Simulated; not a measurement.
# I2O8La2, a composed functional: a self-consistent calculation at fixed positions

Program: an electronic-structure code (development build), plane waves with its own PAW datasets. The cell is a known structure type with other elements put in, at an estimated volume. It was generated, and needn't be a real material.

## Input

Lengths are in Å, energies in eV and positions fractional. Keys for the starting density, mixing and convergence are left out.

```yaml
crystal:
  lattice:
    - [0.0, 5.649499, 0.0]
    - [5.649499, 0.0, 0.0]
    - [2.824749, 2.824749, -6.20366]
  atoms:
    - { symbol: I, position: [0.5, 0.5, 0.0] }
    - { symbol: I, position: [0.25, 0.75, 0.5] }
    - { symbol: O, position: [0.25, 0.36, 0.64] }
    - { symbol: O, position: [0.11, 0.36, 0.14] }
    - { symbol: O, position: [0.11, 0.0, 0.64] }
    - { symbol: O, position: [0.75, 0.5, 0.14] }
    - { symbol: O, position: [0.5, 0.89, 0.86] }
    - { symbol: O, position: [0.64, 0.89, 0.36] }
    - { symbol: O, position: [0.64, 0.25, 0.86] }
    - { symbol: O, position: [0.0, 0.75, 0.36] }
    - { symbol: La, position: [0.0, 0.0, 0.0] }
    - { symbol: La, position: [0.75, 0.25, 0.5] }
kpoints:
  mp_grid: { grid: [4, 4, 3], shift: [0.0, 0.0, 0.0] }
magnetization:
  spin_polarized: false
scf:
  occupations: { method: fermi_dirac }
  lower_state_search: "off"
hamiltonian:
  pseudopotentials: { kind: paw }
  xc: { exchange: r2scan, correlation: pbe }
basis:
  ecutwfc: 500
```

## Result

- Free energy: -32126.3998 eV per cell, -2677.2000 eV per atom (its zero depends on the PAW datasets)
- Energy extrapolated to zero smearing: -32126.3762 eV per cell
- Valence electrons: 104
- k-points at the start of the run: 26
- Spin: not polarised

Electrons near each atom are the smooth valence density's integral over a sphere (radii in Å: I 1.40, O 0.95, La 1.40). The spheres may overlap, only waves up to 11 Å⁻¹ are summed, and the values aren't ionic charges.

| Atom | Electrons |
|---|---|
| I 1 | 15.15 |
| I 2 | 15.15 |
| O 3 | 5.63 |
| O 4 | 5.63 |
| O 5 | 5.63 |
| O 6 | 5.63 |
| O 7 | 5.63 |
| O 8 | 5.63 |
| O 9 | 5.63 |
| O 10 | 5.63 |
| La 11 | 8.03 |
| La 12 | 8.03 |

Long-wave Fourier components of the smooth valence density, as its integral over the cell times exp(-iG·r), in electrons:

| h k l | d, Å | Re | Im |
|---|---|---|---|
| 0 1 0 | 5.142 | -4.76 | 4.76 |
| 0 1 1 | 5.142 | -4.76 | -4.76 |
| 1 0 0 | 5.142 | -4.76 | -4.76 |
| 1 0 1 | 5.142 | -4.76 | 4.76 |
| 1 1 2 | 3.359 | 21.4 | 0.00 |
| 1 -1 1 | 3.359 | 21.4 | 0.00 |
| 1 -1 -1 | 3.359 | 21.4 | 0.00 |
| 1 1 0 | 3.359 | 21.4 | 0.00 |
| 0 1 2 | 3.337 | -19.5 | 19.5 |
| 0 1 -1 | 3.337 | -19.5 | -19.5 |
| 1 0 2 | 3.337 | -19.5 | -19.5 |
| 1 0 -1 | 3.337 | -19.5 | 19.5 |
| 0 0 2 | 3.102 | 21.5 | 0.00 |
| 0 2 1 | 2.825 | 25.8 | 0.00 |

This state isn't known to be the ground state.
